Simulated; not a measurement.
# Lu4Bi2Ag2Zr2, PBE: a self-consistent calculation at fixed positions

Program: an electronic-structure code (development build), plane waves with its own PAW datasets. The cell is a known structure type with other elements put in, at an estimated volume. It was generated, and needn't be a real material.

## Input

Lengths are in Å, energies in eV and positions fractional. Keys for the starting density, mixing and convergence are left out.

```yaml
crystal:
  lattice:
    - [3.903159, 0.0, 0.0]
    - [1.951579, -6.738871, 0.0]
    - [0.0, 0.0, -8.67325]
  atoms:
    - { symbol: Lu, position: [0.34378, 0.31244, 0.43785] }
    - { symbol: Lu, position: [0.65622, 0.68756, 0.93785] }
    - { symbol: Lu, position: [0.65622, 0.68756, 0.56215] }
    - { symbol: Lu, position: [0.34378, 0.31244, 0.06215] }
    - { symbol: Bi, position: [0.29152, 0.41696, 0.75] }
    - { symbol: Bi, position: [0.70848, 0.58304, 0.25] }
    - { symbol: Ag, position: [0.0, 0.0, 0.5] }
    - { symbol: Ag, position: [0.0, 0.0, 0.0] }
    - { symbol: Zr, position: [0.91903, 0.16194, 0.75] }
    - { symbol: Zr, position: [0.08097, 0.83806, 0.25] }
kpoints:
  mp_grid: { grid: [5, 3, 2], shift: [0.0, 0.5, 0.0] }
magnetization:
  spin_polarized: false
scf:
  occupations: { method: fermi_dirac }
  lower_state_search: "off"
hamiltonian:
  pseudopotentials: { kind: paw }
  xc: pbe
basis:
  ecutwfc: 420
```

## Result

- Free energy: -107266.9148 eV per cell, -10726.6915 eV per atom (its zero depends on the PAW datasets)
- Energy extrapolated to zero smearing: -107266.7579 eV per cell
- Valence electrons: 192
- k-points at the start of the run: 16
- Spin: not polarised

Electrons near each atom are the smooth valence density's integral over a sphere (radii in Å: Lu 1.40, Bi 1.40, Ag 1.40, Zr 1.40). The spheres may overlap, only waves up to 11 Å⁻¹ are summed, and the values aren't ionic charges.

| Atom | Electrons |
|---|---|
| Lu 1 | 22.99 |
| Lu 2 | 22.99 |
| Lu 3 | 22.99 |
| Lu 4 | 22.99 |
| Bi 5 | 13.44 |
| Bi 6 | 13.44 |
| Ag 7 | 18.50 |
| Ag 8 | 18.50 |
| Zr 9 | 10.47 |
| Zr 10 | 10.47 |

Long-wave Fourier components of the smooth valence density, as its integral over the cell times exp(-iG·r), in electrons:

| h k l | d, Å | Re | Im |
|---|---|---|---|
| 0 1 0 | 6.739 | -11.9 | 0.00 |
| 0 1 1 | 5.321 | -2.63 | 0.00 |
| 0 1 -1 | 5.321 | 2.63 | 0.00 |
| 0 0 2 | 4.337 | 50.8 | 0.00 |
| 1 0 0 | 3.749 | -5.80 | 0.00 |
| 1 1 0 | 3.749 | -5.80 | 0.00 |
| 0 1 2 | 3.647 | 16.7 | 0.00 |
| 0 1 -2 | 3.647 | 16.7 | 0.00 |
| 1 0 1 | 3.441 | -12.5 | 0.00 |
| 1 0 -1 | 3.441 | 12.5 | 0.00 |
| 1 1 1 | 3.441 | 12.5 | 0.00 |
| 1 1 -1 | 3.441 | -12.5 | 0.00 |
| 0 2 0 | 3.369 | -21.7 | 0.00 |
| 0 2 1 | 3.141 | 15.6 | 0.00 |

This state isn't known to be the ground state.
